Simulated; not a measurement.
# Tb2In4S8, r2SCAN: a self-consistent calculation at fixed positions

Program: an electronic-structure code (development build), plane waves with its own PAW datasets. The cell is a known structure type with other elements put in, at an estimated volume. It was generated, and needn't be a real material.

## Input

Lengths are in Å, energies in eV and positions fractional. Keys for the starting density, mixing and convergence are left out.

```yaml
crystal:
  lattice:
    - [0.0, 5.431653, 5.431653]
    - [5.431653, 0.0, 5.431653]
    - [5.431653, 5.431653, 0.0]
  atoms:
    - { symbol: Tb, position: [0.0, 0.0, 0.0] }
    - { symbol: Tb, position: [0.25, 0.25, 0.25] }
    - { symbol: In, position: [0.625, 0.625, 0.625] }
    - { symbol: In, position: [0.125, 0.625, 0.625] }
    - { symbol: In, position: [0.625, 0.625, 0.125] }
    - { symbol: In, position: [0.625, 0.125, 0.625] }
    - { symbol: S, position: [0.393, 0.393, 0.393] }
    - { symbol: S, position: [0.429, 0.857, 0.857] }
    - { symbol: S, position: [0.393, 0.393, 0.821] }
    - { symbol: S, position: [0.857, 0.429, 0.857] }
    - { symbol: S, position: [0.821, 0.393, 0.393] }
    - { symbol: S, position: [0.857, 0.857, 0.857] }
    - { symbol: S, position: [0.393, 0.821, 0.393] }
    - { symbol: S, position: [0.857, 0.857, 0.429] }
kpoints:
  mp_grid: { grid: [3, 3, 3], shift: [0.0, 0.0, 0.0] }
magnetization:
  spin_polarized: false
scf:
  occupations: { method: gaussian, width: 0.054 }
  lower_state_search: standard
hamiltonian:
  pseudopotentials: { kind: paw }
  xc: r2scan
basis:
  ecutwfc: 500
```

## Result

- Free energy: -49610.7471 eV per cell, -3543.6248 eV per atom (its zero depends on the PAW datasets)
- Energy extrapolated to zero smearing: -49610.7207 eV per cell
- Valence electrons: 138
- k-points at the start of the run: 14 (the crystal's symmetry wasn't imposed)
- Spin: not polarised

Electrons near each atom are the smooth valence density's integral over a sphere (radii in Å: Tb 1.40, In 1.40, S 1.32). The spheres may overlap, only waves up to 11 Å⁻¹ are summed, and the values aren't ionic charges.

| Atom | Electrons |
|---|---|
| Tb 1 | 16.85 |
| Tb 2 | 16.85 |
| In 3 | 11.56 |
| In 4 | 11.56 |
| In 5 | 11.56 |
| In 6 | 11.56 |
| S 7 | 5.52 |
| S 8 | 5.52 |
| S 9 | 5.52 |
| S 10 | 5.51 |
| S 11 | 5.52 |
| S 12 | 5.52 |
| S 13 | 5.51 |
| S 14 | 5.52 |

Long-wave Fourier components of the smooth valence density, as its integral over the cell times exp(-iG·r), in electrons:

| h k l | d, Å | Re | Im |
|---|---|---|---|
| 0 0 1 | 6.272 | -4.08 | 4.08 |
| 0 1 0 | 6.272 | -4.08 | 4.08 |
| 1 0 0 | 6.272 | -4.08 | 4.08 |
| 1 1 1 | 6.272 | -4.08 | -4.08 |
| 0 1 -1 | 3.841 | 28.7 | 0.00 |
| 1 0 -1 | 3.841 | 28.7 | 0.00 |
| 1 1 2 | 3.841 | 28.7 | 0.00 |
| 1 2 1 | 3.841 | 28.7 | 0.00 |
| 1 -1 0 | 3.841 | 28.7 | 0.00 |
| 2 1 1 | 3.841 | 28.7 | 0.00 |
| 0 1 2 | 3.275 | 22.8 | 22.8 |
| 0 2 1 | 3.275 | 22.8 | 22.8 |
| 1 0 2 | 3.275 | 22.8 | 22.8 |
| 1 1 -1 | 3.275 | 22.8 | -22.8 |

This state isn't known to be the ground state.
